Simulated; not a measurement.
# Pu4, PBE +U: a self-consistent calculation at fixed positions

Program: an electronic-structure code (development build), plane waves with its own PAW datasets. The cell matches entry 9008588 of the Crystallography Open Database, at 1.040 times its volume per atom.

## Input

Lengths are in Å, energies in eV and positions fractional. Keys for the starting density, mixing and convergence are left out.

```yaml
crystal:
  lattice:
    - [1.59995784, 2.92173262, 10.29459689]
    - [3.19991568, 2.92173262, 5.14729844]
    - [1.59995784, 5.84346524, 5.14729844]
  atoms:
    - { symbol: Pu, position: [0.0, 0.0, 0.0], spin: 5.0 }
    - { symbol: Pu, position: [0.5, 0.5, 0.5], spin: 5.0 }
    - { symbol: Pu, position: [0.125, 0.125, 0.125], spin: 5.0 }
    - { symbol: Pu, position: [0.625, 0.625, 0.625], spin: 5.0 }
kpoints:
  mp_grid: { grid: [4, 8, 6], shift: [0.0, 0.5, 0.0] }
magnetization:
  spin_polarized: true
scf:
  occupations: { method: methfessel_paxton, width: 0.0168 }
hamiltonian:
  pseudopotentials: { kind: paw }
  xc: pbe
  hubbard:
    projectors: all-electron-ortho-atomic
    sites: [{ species: Pu, l: f, u_eff: 3.92 }]
basis:
  ecutwfc: 420
```

## Result

- Free energy: -60279.3387 eV per cell, -15069.8347 eV per atom (its zero depends on the PAW datasets)
- Energy extrapolated to zero smearing: -60279.3387 eV per cell
- Valence electrons: 64
- k-points at the start of the run: 96 (the crystal's symmetry wasn't imposed)
- Spin: collinear
- Total spin moment of the cell: about 0.0 μB

Electrons near each atom are the smooth valence density's integral over a sphere (radii in Å: Pu 1.40). The spheres may overlap, only waves up to 11 Å⁻¹ are summed, and the values aren't ionic charges. The spin moments are the program's own, from other spheres that don't overlap.

| Atom | Electrons | Spin moment, μB |
|---|---|---|
| Pu 1 | 13.57 | 4.99 |
| Pu 2 | 13.57 | 4.99 |
| Pu 3 | 13.57 | -4.99 |
| Pu 4 | 13.57 | -4.99 |

Long-wave Fourier components of the smooth valence density, as the integral over the cell of the density times exp(-iG·r), in electrons:

| h k l | d, Å | Re | Im |
|---|---|---|---|
| 0 1 1 | 2.708 | 12.8 | -12.8 |
| 1 0 1 | 2.708 | 12.8 | -12.8 |
| 1 1 0 | 2.708 | 12.8 | -12.8 |
| 2 2 2 | 2.708 | 12.8 | 12.8 |
| 4 2 2 | 2.574 | 23.4 | 0.00 |
| 1 0 -1 | 2.541 | 23.0 | 0.00 |
| 3 2 3 | 2.541 | 23.0 | 0.00 |
| 2 0 0 | 2.172 | 8.52 | -8.52 |
| 3 1 2 | 2.172 | 8.52 | 8.52 |
| 3 2 1 | 2.172 | 8.52 | 8.51 |
| 4 3 3 | 2.172 | 8.52 | -8.52 |
| 4 1 1 | 1.660 | 3.81 | 3.81 |
| 5 2 3 | 1.660 | 3.81 | -3.81 |
| 5 3 2 | 1.660 | 3.81 | -3.81 |

This state isn't known to be the ground state. An open f shell has many self-consistent states, and a run often ends in a higher one.
